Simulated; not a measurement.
# NdSn2Rh2, PBE: a self-consistent calculation at fixed positions

Program: an electronic-structure code (development build), plane waves with its own PAW datasets. The cell is a known structure type with other elements put in, then strained and with its atoms displaced. It was generated, and needn't be a real material.

## Input

Lengths are in Å, energies in eV and positions fractional. Keys for the starting density, mixing and convergence are left out.

```yaml
crystal:
  lattice:
    - [0.001955, 4.359694, 0.044117]
    - [4.35459, 0.001955, -0.077812]
    - [2.274017, 2.12654, -5.484375]
  atoms:
    - { symbol: Nd, position: [0.004674, 0.994281, 0.996216] }
    - { symbol: Sn, position: [0.365795, 0.370854, 0.251673] }
    - { symbol: Sn, position: [0.618536, 0.632675, 0.740214] }
    - { symbol: Rh, position: [0.756888, 0.260935, 0.492291] }
    - { symbol: Rh, position: [0.240187, 0.729399, 0.506888] }
kpoints:
  mp_grid: { grid: [5, 5, 4], shift: [0.5, 0.5, 0.5] }
magnetization:
  spin_polarized: true
scf:
  occupations: { method: cold, width: 0.0504 }
hamiltonian:
  pseudopotentials: { kind: paw }
  xc: pbe
basis:
  ecutwfc: 420
```

## Result

- Free energy: -32188.0269 eV per cell, -6437.6054 eV per atom (its zero depends on the PAW datasets)
- Energy extrapolated to zero smearing: -32188.0271 eV per cell
- Valence electrons: 76
- k-points at the start of the run: 50
- Spin: collinear
- Total spin moment of the cell: about 3.5 μB

Electrons near each atom are the smooth valence density's integral over a sphere (radii in Å: Nd 1.40, Sn 1.40, Rh 1.40). The spheres may overlap, only waves up to 11 Å⁻¹ are summed, and the values aren't ionic charges. The spin moments are the program's own, from other spheres that don't overlap.

| Atom | Electrons | Spin moment, μB |
|---|---|---|
| Nd 1 | 11.51 | 3.37 |
| Sn 2 | 12.64 | 0.00 |
| Sn 3 | 12.67 | 0.00 |
| Rh 4 | 16.41 | -0.01 |
| Rh 5 | 16.41 | -0.01 |

Long-wave Fourier components of the smooth valence density, as its integral over the cell times exp(-iG·r), in electrons:

| h k l | d, Å | Re | Im |
|---|---|---|---|
| 0 0 1 | 5.464 | -19.4 | 0.16 |
| 0 1 1 | 4.094 | -4.05 | 0.38 |
| 1 0 0 | 4.077 | -3.89 | -0.96 |
| 1 0 1 | 4.021 | -5.13 | -1.09 |
| 0 1 0 | 3.995 | -7.44 | 0.39 |
| 1 1 1 | 3.082 | 1.57 | 0.35 |
| 1 -1 0 | 3.078 | 1.44 | 1.04 |
| 0 1 2 | 2.844 | 17.3 | 0.96 |
| 1 0 -1 | 2.823 | 15.4 | -0.07 |
| 1 0 2 | 2.768 | 16.4 | 1.23 |
| 0 1 -1 | 2.746 | 20.0 | -0.26 |
| 0 0 2 | 2.732 | 10.3 | -0.40 |
| 1 -1 -1 | 2.728 | 25.3 | -0.99 |
| 1 1 2 | 2.697 | 24.7 | 1.13 |

This state isn't known to be the ground state. An open f shell has many self-consistent states, and a run often ends in a higher one.
